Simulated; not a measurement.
# TaCuN2, r2SCAN +U: a self-consistent calculation at fixed positions

Program: an electronic-structure code (development build), plane waves with its own PAW datasets. The cell is strained, with displaced atoms. It was generated, and needn't be a real material.

## Input

Lengths are in Å, energies in eV and positions fractional. Keys for the starting density, mixing and convergence are left out.

```yaml
crystal:
  lattice:
    - [3.202085, 0.056064, -0.004875]
    - [-1.552489, 2.712692, 0.01387]
    - [-0.041404, -1.802677, 6.03495]
  atoms:
    - { symbol: Ta, position: [0.489277, 0.019934, 0.49475] }
    - { symbol: Cu, position: [0.090668, 0.107509, 0.983432] }
    - { symbol: "N", position: [0.125939, 0.231432, 0.333612] }
    - { symbol: "N", position: [0.836272, 0.704825, 0.634419] }
kpoints:
  mp_grid: { grid: [6, 7, 3], shift: [0.5, 0.5, 0.0] }
magnetization:
  spin_polarized: true
scf:
  occupations: { method: cold, width: 0.2709 }
hamiltonian:
  pseudopotentials: { kind: paw }
  xc: r2scan
  hubbard:
    projectors: all-electron-ortho-atomic
    sites: [{ species: Cu, l: d, u_eff: 5.44 }]
    double_counting: amf
basis:
  ecutwfc: 500
```

## Result

- Free energy: -17346.4311 eV per cell, -4336.6078 eV per atom (its zero depends on the PAW datasets)
- Energy extrapolated to zero smearing: -17346.4311 eV per cell
- Valence electrons: 42
- k-points at the start of the run: 63
- Spin: collinear, with every site's spin moment under 0.01 μB

Electrons near each atom are the smooth valence density's integral over a sphere (radii in Å: Ta 1.40, Cu 1.40, N 1.02). The spheres may overlap, only waves up to 11 Å⁻¹ are summed, and the values aren't ionic charges.

| Atom | Electrons |
|---|---|
| Ta 1 | 11.98 |
| Cu 2 | 18.23 |
| N 3 | 5.09 |
| N 4 | 5.22 |

Eigenvalues of the Hubbard occupation matrices (spin up; spin down):

- Cu 2 3d: 0.90 0.99 0.99 0.99 1.00; 0.90 0.99 0.99 0.99 1.00

Long-wave Fourier components of the smooth valence density, as its integral over the cell times exp(-iG·r), in electrons:

| h k l | d, Å | Re | Im |
|---|---|---|---|
| 0 0 1 | 6.042 | 1.52 | 0.90 |
| 0 0 2 | 3.021 | 18.7 | 3.01 |
| 1 0 0 | 2.775 | 9.96 | -7.45 |
| 0 1 -1 | 2.705 | 9.71 | -8.23 |
| 1 -1 0 | 2.695 | 12.9 | -0.06 |
| 1 0 -1 | 2.680 | 18.2 | -8.37 |
| 0 1 0 | 2.628 | 15.5 | -9.29 |
| 1 -1 1 | 2.602 | 19.2 | 4.07 |
| 1 0 1 | 2.388 | 10.9 | -6.53 |
| 1 -1 -1 | 2.341 | 12.2 | 1.74 |
| 0 1 -2 | 2.336 | 7.70 | -10.8 |
| 1 0 -2 | 2.218 | -0.28 | -8.29 |
| 0 1 1 | 2.194 | 2.67 | -7.38 |
| 1 -1 2 | 2.170 | 3.41 | 2.23 |

This state isn't known to be the ground state.
